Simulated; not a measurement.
# Cl6Cu4Cs2, PBE: a self-consistent calculation at fixed positions

Program: an electronic-structure code (development build), plane waves with its own PAW datasets. The cell is a slab in vacuum. It was generated, and needn't be a real material.

## Input

Lengths are in Å, energies in eV and positions fractional. Keys for the starting density, mixing and convergence are left out.

```yaml
crystal:
  lattice:
    - [7.539741, 0.0, 0.0]
    - [-1.207031, 9.301783, 0.0]
    - [0.0, 0.0, 20.63116705]
  atoms:
    - { symbol: Cl, position: [0.81718, 0.394577, 0.52054482] }
    - { symbol: Cl, position: [0.112945, 0.059412, 0.58800198] }
    - { symbol: Cl, position: [0.598466, 0.69324, 0.46300603] }
    - { symbol: Cl, position: [0.380972, 0.107355, 0.42923439] }
    - { symbol: Cu, position: [0.798505, 0.627128, 0.51636935], spin: 1.0 }
    - { symbol: Cu, position: [0.133305, 0.039046, 0.47931206], spin: 1.0 }
    - { symbol: Cu, position: [0.10615, 0.841282, 0.58181384], spin: 1.0 }
    - { symbol: Cu, position: [0.830384, 0.802341, 0.41199802], spin: 1.0 }
    - { symbol: Cs, position: [0.279837, 0.428812, 0.53692747] }
    - { symbol: Cs, position: [0.639469, 0.01916, 0.56679218] }
    - { symbol: Cl, position: [0.846251, 0.086818, 0.42242876] }
    - { symbol: Cl, position: [0.103759, 0.739754, 0.48224748] }
kpoints:
  mp_grid: { grid: [3, 2, 1], shift: [0.0, 0.5, 0.0] }
magnetization:
  spin_polarized: true
scf:
  occupations: { method: fermi_dirac, width: 0.0188 }
hamiltonian:
  pseudopotentials: { kind: paw }
  xc: pbe
efield:
  axis: 3
  dipole_correction: true
basis:
  ecutwfc: 420
```

## Result

- Free energy: -44326.7954 eV per cell, -3693.8996 eV per atom (its zero depends on the PAW datasets)
- Energy extrapolated to zero smearing: -44326.7954 eV per cell
- Valence electrons: 136
- k-points at the start of the run: 3
- Spin: collinear, with every site's spin moment under 0.01 μB

Electrons near each atom are the smooth valence density's integral over a sphere (radii in Å: Cl 1.28, Cu 1.40, Cs 1.40). The spheres may overlap, only waves up to 11 Å⁻¹ are summed, and the values aren't ionic charges.

| Atom | Electrons |
|---|---|
| Cl 1 | 6.22 |
| Cl 2 | 6.38 |
| Cl 3 | 6.42 |
| Cl 4 | 6.23 |
| Cu 5 | 18.82 |
| Cu 6 | 18.55 |
| Cu 7 | 18.62 |
| Cu 8 | 18.23 |
| Cs 9 | 6.67 |
| Cs 10 | 6.67 |
| Cl 11 | 6.13 |
| Cl 12 | 6.21 |

Long-wave Fourier components of the smooth valence density, as its integral over the cell times exp(-iG·r), in electrons:

| h k l | d, Å | Re | Im |
|---|---|---|---|
| 0 0 1 | 20.631 | -125 | 0.11 |
| 0 0 2 | 10.316 | 96.1 | -0.12 |
| 0 1 0 | 9.302 | 30.7 | 35.5 |
| 0 1 1 | 8.480 | -24.6 | -34.2 |
| 0 1 -1 | 8.480 | -26.9 | -29.9 |
| 1 0 0 | 7.477 | 40.6 | 9.38 |
| 1 0 1 | 7.030 | -25.1 | -5.32 |
| 1 0 -1 | 7.030 | -48.8 | -11.7 |
| 0 1 2 | 6.908 | 11.1 | 27.5 |
| 0 1 -2 | 6.908 | 14.3 | 17.7 |
| 0 0 3 | 6.877 | -58.2 | 0.05 |
| 1 -1 0 | 6.232 | 38.5 | -42.2 |
| 1 0 2 | 6.054 | 8.34 | 0.90 |
| 1 0 -2 | 6.054 | 46.3 | 11.4 |

This state isn't known to be the ground state.
